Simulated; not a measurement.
# N2Li6, r2SCAN: a self-consistent calculation at fixed positions

Program: an electronic-structure code (development build), plane waves with its own PAW datasets. The cell is a slab in vacuum. It was generated, and needn't be a real material.

## Input

Lengths are in Å, energies in eV and positions fractional. Keys for the starting density, mixing and convergence are left out.

```yaml
crystal:
  lattice:
    - [3.685001, 0.0, 0.0]
    - [-1.806014, 4.85746, 0.0]
    - [0.0, 0.0, 13.86969]
  atoms:
    - { symbol: "N", position: [0.92101, 0.072167, 0.029245] }
    - { symbol: "N", position: [0.637097, 0.483474, 0.21218] }
    - { symbol: Li, position: [0.786774, 0.776561, 0.119743] }
    - { symbol: Li, position: [0.447236, 0.183663, 0.301908] }
    - { symbol: Li, position: [0.058142, 0.348427, 0.148187] }
    - { symbol: Li, position: [0.746372, 0.753023, 0.338357] }
    - { symbol: Li, position: [0.501893, 0.221146, 0.088328] }
    - { symbol: Li, position: [0.196102, 0.62404, 0.269788] }
kpoints:
  mp_grid: { grid: [5, 4, 1], shift: [0.0, 0.5, 0.0] }
magnetization:
  spin_polarized: false
scf:
  occupations: { method: gaussian, width: 0.0308 }
  lower_state_search: "off"
hamiltonian:
  pseudopotentials: { kind: paw }
  xc: r2scan
basis:
  ecutwfc: 500
```

## Result

- Free energy: -1997.5019 eV per cell, -249.6877 eV per atom (its zero depends on the PAW datasets)
- Energy extrapolated to zero smearing: -1997.4999 eV per cell
- Valence electrons: 28
- k-points at the start of the run: 10
- Spin: not polarised

Electrons near each atom are the smooth valence density's integral over a sphere (radii in Å: N 1.02, Li 1.40). The spheres may overlap, only waves up to 11 Å⁻¹ are summed, and the values aren't ionic charges.

| Atom | Electrons |
|---|---|
| N 1 | 4.43 |
| N 2 | 4.76 |
| Li 3 | 3.36 |
| Li 4 | 2.92 |
| Li 5 | 3.19 |
| Li 6 | 2.67 |
| Li 7 | 3.03 |
| Li 8 | 3.05 |

Long-wave Fourier components of the smooth valence density, as its integral over the cell times exp(-iG·r), in electrons:

| h k l | d, Å | Re | Im |
|---|---|---|---|
| 0 0 1 | 13.870 | 9.66 | -19.5 |
| 0 0 2 | 6.935 | -5.09 | -6.79 |
| 0 1 0 | 4.857 | -1.63 | -2.56 |
| 0 0 3 | 4.623 | 1.84 | -0.22 |
| 0 1 1 | 4.584 | 2.13 | 0.84 |
| 0 1 -1 | 4.584 | 3.01 | -9.00 |
| 0 1 2 | 3.979 | 5.30 | -1.13 |
| 0 1 -2 | 3.979 | 12.2 | -3.73 |
| 0 0 4 | 3.467 | 1.43 | -4.44 |
| 1 0 0 | 3.454 | -0.07 | 5.57 |
| 1 -1 0 | 3.437 | 5.59 | -1.28 |
| 1 0 1 | 3.352 | 6.22 | 5.13 |
| 1 0 -1 | 3.352 | -0.26 | 0.68 |
| 0 1 3 | 3.349 | 4.71 | -5.61 |

This state isn't known to be the ground state.
